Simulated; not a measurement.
# Bi2Fe2O6, r2SCAN: a self-consistent calculation at fixed positions

Program: an electronic-structure code (development build), plane waves with its own PAW datasets. The cell matches entry 2102918 of the Crystallography Open Database, at 1.030 times its volume per atom.

## Input

Lengths are in Å, energies in eV and positions fractional. Keys for the starting density, mixing and convergence are left out.

```yaml
crystal:
  lattice:
    - [2.83693837, 1.63791014, 4.70672076]
    - [-2.83693837, 1.63791014, 4.70672076]
    - [0.0, -3.27582029, 4.70672076]
  atoms:
    - { symbol: Bi, position: [0.0, 0.0, 0.0] }
    - { symbol: Bi, position: [0.5, 0.5, 0.5] }
    - { symbol: Fe, position: [0.22288, 0.22288, 0.22288] }
    - { symbol: Fe, position: [0.72288, 0.72288, 0.72288] }
    - { symbol: O, position: [0.40564, 0.52224, 0.93844] }
    - { symbol: O, position: [0.93844, 0.40564, 0.52224] }
    - { symbol: O, position: [0.52224, 0.93844, 0.40564] }
    - { symbol: O, position: [0.43844, 0.02224, 0.90564] }
    - { symbol: O, position: [0.02224, 0.90564, 0.43844] }
    - { symbol: O, position: [0.90564, 0.43844, 0.02224] }
kpoints:
  mp_grid: { grid: [4, 4, 4], shift: [0.5, 0.5, 0.5] }
magnetization:
  spin_polarized: false
scf:
  occupations: { method: fermi_dirac }
  lower_state_search: "off"
hamiltonian:
  pseudopotentials: { kind: paw }
  xc: r2scan
basis:
  ecutwfc: 500
```

## Result

- Free energy: -37200.2044 eV per cell, -3720.0204 eV per atom (its zero depends on the PAW datasets)
- Energy extrapolated to zero smearing: -37200.0429 eV per cell
- Valence electrons: 98
- k-points at the start of the run: 10
- Spin: not polarised

Electrons near each atom are the smooth valence density's integral over a sphere (radii in Å: Bi 1.40, Fe 1.40, O 0.95). The spheres may overlap, only waves up to 11 Å⁻¹ are summed, and the values aren't ionic charges.

| Atom | Electrons |
|---|---|
| Bi 1 | 12.50 |
| Bi 2 | 12.50 |
| Fe 3 | 15.85 |
| Fe 4 | 15.85 |
| O 5 | 5.62 |
| O 6 | 5.62 |
| O 7 | 5.62 |
| O 8 | 5.62 |
| O 9 | 5.62 |
| O 10 | 5.62 |

Long-wave Fourier components of the smooth valence density, as its integral over the cell times exp(-iG·r), in electrons:

| h k l | d, Å | Re | Im |
|---|---|---|---|
| 1 1 0 | 4.033 | -10.8 | -15.2 |
| 0 1 1 | 4.033 | -10.8 | -15.2 |
| 1 0 1 | 4.033 | -10.8 | -15.2 |
| 1 2 1 | 2.867 | 27.1 | 7.90 |
| 2 1 1 | 2.867 | 27.1 | 7.90 |
| 1 1 2 | 2.867 | 27.1 | 7.90 |
| 0 1 -1 | 2.837 | 27.1 | 0.00 |
| 1 0 -1 | 2.837 | 27.1 | 0.00 |
| 1 -1 0 | 2.837 | 27.1 | 0.00 |
| 0 1 2 | 2.430 | -7.82 | 6.94 |
| 0 2 1 | 2.430 | 7.82 | -6.94 |
| 1 2 0 | 2.430 | -7.82 | 6.94 |
| 2 0 1 | 2.430 | -7.82 | 6.94 |
| 2 1 0 | 2.430 | 7.82 | -6.94 |

This state isn't known to be the ground state.
